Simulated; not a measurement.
# Sc3SnSi, PBE: a self-consistent calculation at fixed positions

Program: an electronic-structure code (development build), plane waves with its own PAW datasets. The cell is a known structure type with other elements put in, then strained and with its atoms displaced. It was generated, and needn't be a real material.

## Input

Lengths are in Å, energies in eV and positions fractional. Keys for the starting density, mixing and convergence are left out.

```yaml
crystal:
  lattice:
    - [4.627992, 0.006698, -0.021516]
    - [0.006698, 4.640936, -0.021638]
    - [-0.021516, -0.021638, 4.637124]
  atoms:
    - { symbol: Sc, position: [0.994865, 0.498447, 0.50243] }
    - { symbol: Sc, position: [0.500431, 0.005476, 0.491453] }
    - { symbol: Sc, position: [0.507122, 0.508177, 0.003084] }
    - { symbol: Sn, position: [0.009866, 0.000685, 0.003448] }
    - { symbol: Si, position: [0.503952, 0.493815, 0.501757] }
kpoints:
  mp_grid: { grid: [4, 4, 4], shift: [0.0, 0.5, 0.5] }
magnetization:
  spin_polarized: false
scf:
  occupations: { method: fermi_dirac }
  lower_state_search: "off"
hamiltonian:
  pseudopotentials: { kind: paw }
  xc: pbe
basis:
  ecutwfc: 420
```

## Result

- Free energy: -13068.2915 eV per cell, -2613.6583 eV per atom (its zero depends on the PAW datasets)
- Energy extrapolated to zero smearing: -13068.2544 eV per cell
- Valence electrons: 51
- k-points at the start of the run: 32
- Spin: not polarised

Electrons near each atom are the smooth valence density's integral over a sphere (radii in Å: Sc 1.40, Sn 1.40, Si 1.40). The spheres may overlap, only waves up to 11 Å⁻¹ are summed, and the values aren't ionic charges.

| Atom | Electrons |
|---|---|
| Sc 1 | 9.89 |
| Sc 2 | 9.88 |
| Sc 3 | 9.88 |
| Sn 4 | 12.28 |
| Si 5 | 4.43 |

Long-wave Fourier components of the smooth valence density, as its integral over the cell times exp(-iG·r), in electrons:

| h k l | d, Å | Re | Im |
|---|---|---|---|
| 0 1 0 | 4.641 | -0.13 | -0.09 |
| 0 0 1 | 4.637 | -0.13 | -0.70 |
| 1 0 0 | 4.628 | -0.16 | 0.07 |
| 0 1 -1 | 3.296 | 3.65 | 1.23 |
| 1 0 -1 | 3.291 | 3.59 | -0.93 |
| 1 1 0 | 3.282 | 3.54 | -1.26 |
| 1 -1 0 | 3.272 | 3.55 | -0.94 |
| 0 1 1 | 3.265 | 3.58 | 0.14 |
| 1 0 1 | 3.260 | 3.52 | -0.13 |
| 1 1 -1 | 2.695 | 23.7 | -0.98 |
| 1 -1 1 | 2.674 | 23.6 | -0.05 |
| 1 -1 -1 | 2.674 | 23.6 | 0.03 |
| 1 1 1 | 2.662 | 23.5 | -1.05 |
| 0 2 0 | 2.320 | 21.3 | -0.74 |

This state isn't known to be the ground state.
